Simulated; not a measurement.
# Cs2H6B6, r2SCAN: a self-consistent calculation at fixed positions

Program: an electronic-structure code (development build), plane waves with its own PAW datasets. The cell is a crystal's, with a point defect. It was generated, and needn't be a real material.

## Input

Lengths are in Å, energies in eV and positions fractional. Keys for the starting density, mixing and convergence are left out.

```yaml
crystal:
  lattice:
    - [0.101773, 4.74268, 4.589927]
    - [4.703579, 0.100801, 4.5909]
    - [4.780913, 4.820986, 0.023467]
  atoms:
    - { symbol: Cs, position: [0.230803, 0.248677, 0.266716] }
    - { symbol: Cs, position: [0.752469, 0.752493, 0.743119] }
    - { symbol: H, position: [0.751334, 0.2509, 0.255523] }
    - { symbol: B, position: [0.26151, 0.751917, 0.243243] }
    - { symbol: H, position: [0.226553, 0.760538, 0.759839] }
    - { symbol: H, position: [0.763819, 0.244345, 0.754901] }
    - { symbol: H, position: [0.230091, 0.257203, 0.755906] }
    - { symbol: H, position: [0.777963, 0.760472, 0.235369] }
    - { symbol: B, position: [0.863534, 0.133259, 0.111879] }
    - { symbol: B, position: [0.112968, 0.881308, 0.129569] }
    - { symbol: B, position: [0.130104, 0.868214, 0.892685] }
    - { symbol: B, position: [0.885419, 0.119129, 0.870966] }
    - { symbol: B, position: [0.139994, 0.12362, 0.86837] }
    - { symbol: H, position: [0.856666, 0.882039, 0.129819] }
kpoints:
  mp_grid: { grid: [4, 4, 4], shift: [0.0, 0.5, 0.5] }
magnetization:
  spin_polarized: false
scf:
  occupations: { method: cold, width: 0.2995 }
  lower_state_search: "off"
hamiltonian:
  pseudopotentials: { kind: paw }
  xc: r2scan
total_charge: -1
basis:
  ecutwfc: 500
```

## Result

- Free energy: -12394.0910 eV per cell, -885.2922 eV per atom (its zero depends on the PAW datasets)
- Energy extrapolated to zero smearing: -12394.0951 eV per cell
- Valence electrons: 43
- k-points at the start of the run: 32
- Spin: not polarised

Electrons near each atom are the smooth valence density's integral over a sphere (radii in Å: Cs 1.40, H 0.66, B 1.15). The spheres may overlap, only waves up to 11 Å⁻¹ are summed, and the values aren't ionic charges.

| Atom | Electrons |
|---|---|
| Cs 1 | 6.73 |
| Cs 2 | 6.73 |
| H 3 | 0.76 |
| B 4 | 3.12 |
| H 5 | 0.83 |
| H 6 | 0.85 |
| H 7 | 0.93 |
| H 8 | 0.72 |
| B 9 | 3.65 |
| B 10 | 4.38 |
| B 11 | 3.84 |
| B 12 | 3.84 |
| B 13 | 4.01 |
| H 14 | 0.73 |

Long-wave Fourier components of the smooth valence density, as its integral over the cell times exp(-iG·r), in electrons:

| h k l | d, Å | Re | Im |
|---|---|---|---|
| 1 1 1 | 5.472 | 9.49 | -2.66 |
| 0 0 1 | 5.435 | 8.71 | -0.56 |
| 0 1 0 | 5.321 | 9.41 | 0.53 |
| 1 0 0 | 5.319 | 10.0 | -2.51 |
| 1 0 1 | 4.729 | -2.77 | 0.00 |
| 0 1 1 | 4.689 | 0.17 | 0.60 |
| 1 1 0 | 4.579 | 1.05 | -1.98 |
| 1 1 2 | 3.395 | 7.97 | 0.03 |
| 2 1 1 | 3.297 | 7.83 | 0.01 |
| 1 2 1 | 3.284 | 9.85 | -0.83 |
| 0 1 -1 | 3.282 | 7.81 | -0.69 |
| 1 -1 0 | 3.268 | 7.00 | 0.31 |
| 1 0 -1 | 3.267 | 9.37 | -0.75 |
| 2 1 2 | 2.876 | 1.51 | 0.01 |

This state isn't known to be the ground state.
